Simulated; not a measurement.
# Co3K, a composed functional: a self-consistent calculation at fixed positions

Program: an electronic-structure code (development build), plane waves with its own PAW datasets. The cell is a known structure type with other elements put in, at an estimated volume. It was generated, and needn't be a real material.

## Input

Lengths are in Å, energies in eV and positions fractional. Keys for the starting density, mixing and convergence are left out.

```yaml
crystal:
  lattice:
    - [4.137769, 0.0, 0.0]
    - [0.0, 4.137769, 0.0]
    - [0.0, 0.0, 4.137769]
  atoms:
    - { symbol: Co, position: [0.0, 0.5, 0.5] }
    - { symbol: Co, position: [0.5, 0.0, 0.5] }
    - { symbol: Co, position: [0.5, 0.5, 0.0] }
    - { symbol: K, position: [0.0, 0.0, 0.0] }
kpoints:
  mp_grid: { grid: [4, 4, 4], shift: [0.0, 0.0, 0.0] }
magnetization:
  spin_polarized: false
scf:
  occupations: { method: fermi_dirac }
  lower_state_search: "off"
hamiltonian:
  pseudopotentials: { kind: paw }
  xc: { exchange: r2scan, correlation: pbe }
basis:
  ecutwfc: 500
```

## Result

- Free energy: -16926.3837 eV per cell, -4231.5959 eV per atom (its zero depends on the PAW datasets)
- Energy extrapolated to zero smearing: -16926.2102 eV per cell
- Valence electrons: 60
- k-points at the start of the run: 10
- Spin: not polarised

Electrons near each atom are the smooth valence density's integral over a sphere (radii in Å: Co 1.39, K 1.40). The spheres may overlap, only waves up to 11 Å⁻¹ are summed, and the values aren't ionic charges.

| Atom | Electrons |
|---|---|
| Co 1 | 16.15 |
| Co 2 | 16.15 |
| Co 3 | 16.15 |
| K 4 | 8.16 |

Long-wave Fourier components of the smooth valence density, as its integral over the cell times exp(-iG·r), in electrons:

| h k l | d, Å | Re | Im |
|---|---|---|---|
| 0 0 1 | 4.138 | -7.97 | 0.00 |
| 0 1 0 | 4.138 | -7.97 | 0.00 |
| 1 0 0 | 4.138 | -7.97 | 0.00 |
| 0 1 1 | 2.926 | -7.46 | 0.00 |
| 0 1 -1 | 2.926 | -7.46 | 0.00 |
| 1 0 1 | 2.926 | -7.46 | 0.00 |
| 1 0 -1 | 2.926 | -7.46 | 0.00 |
| 1 1 0 | 2.926 | -7.46 | 0.00 |
| 1 -1 0 | 2.926 | -7.46 | 0.00 |
| 1 1 1 | 2.389 | 36.9 | 0.00 |
| 1 1 -1 | 2.389 | 36.9 | 0.00 |
| 1 -1 1 | 2.389 | 36.9 | 0.00 |
| 1 -1 -1 | 2.389 | 36.9 | 0.00 |
| 0 0 2 | 2.069 | 32.8 | 0.00 |

This state isn't known to be the ground state.
